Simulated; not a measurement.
# EuPd3B, a composed functional: a self-consistent calculation at fixed positions

Program: an electronic-structure code (development build), plane waves with its own PAW datasets. The cell matches entry 1511115 of the Crystallography Open Database, at 1.001 times its volume per atom.

## Input

Lengths are in Å, energies in eV and positions fractional. Keys for the starting density, mixing and convergence are left out.

```yaml
crystal:
  lattice:
    - [4.19695707, 0.0, 0.0]
    - [0.0, 4.19695707, 0.0]
    - [0.0, 0.0, 4.19695707]
  atoms:
    - { symbol: Eu, position: [0.0, 0.0, 0.0], spin: 7.0 }
    - { symbol: Pd, position: [0.0, 0.5, 0.5], spin: 1.0 }
    - { symbol: Pd, position: [0.5, 0.0, 0.5], spin: 1.0 }
    - { symbol: Pd, position: [0.5, 0.5, 0.0], spin: 1.0 }
    - { symbol: B, position: [0.5, 0.5, 0.5] }
kpoints:
  mp_grid: { grid: [3, 3, 3], shift: [0, 0, 0] }
magnetization:
  spin_polarized: true
scf:
  occupations: { method: fermi_dirac }
hamiltonian:
  pseudopotentials: { kind: paw }
  xc:
    exchange: pbe
    correlation: pbe
    exx: { coeff: 0.346, omega: 0.337 }
basis:
  ecutwfc: 420
```

## Result

The hybrid ran on the mesh above. Its free energy and density were then corrected to a 4×4×4 mesh, by adding the change that a PBE run showed between the two meshes.

- Free energy: -29856.9692 eV per cell, -5971.3938 eV per atom (its zero depends on the PAW datasets)
- Valence electrons: 74
- k-points at the start of the run: 4
- Spin: collinear
- Total spin moment of the cell: about 7.0 μB

Electrons near each atom are the smooth valence density's integral over a sphere (radii in Å: Eu 1.40, Pd 1.40, B 1.15). The spheres may overlap, only waves up to 11 Å⁻¹ are summed, and the values aren't ionic charges. The spin moments are the program's own, from other spheres that don't overlap.

| Atom | Electrons | Spin moment, μB |
|---|---|---|
| Eu 1 | 15.06 | 6.89 |
| Pd 2 | 17.65 | -0.01 |
| Pd 3 | 17.65 | -0.01 |
| Pd 4 | 17.65 | -0.01 |
| B 5 | 3.27 | 0.00 |

Long-wave Fourier components of the smooth valence density, as its integral over the cell times exp(-iG·r), in electrons:

| h k l | d, Å | Re | Im |
|---|---|---|---|
| 0 0 1 | 4.197 | -3.85 | 0.00 |
| 0 1 0 | 4.197 | -3.85 | 0.00 |
| 1 0 0 | 4.197 | -3.85 | 0.00 |
| 0 1 1 | 2.968 | -0.58 | 0.00 |
| 0 1 -1 | 2.968 | -0.58 | 0.00 |
| 1 0 1 | 2.968 | -0.58 | 0.00 |
| 1 0 -1 | 2.968 | -0.58 | 0.00 |
| 1 1 0 | 2.968 | -0.58 | 0.00 |
| 1 -1 0 | 2.968 | -0.58 | 0.00 |
| 1 1 1 | 2.423 | 35.6 | 0.00 |
| 1 1 -1 | 2.423 | 35.6 | 0.00 |
| 1 -1 1 | 2.423 | 35.6 | 0.00 |
| 1 -1 -1 | 2.423 | 35.6 | 0.00 |
| 0 0 2 | 2.099 | 30.9 | 0.00 |

This state isn't known to be the ground state.
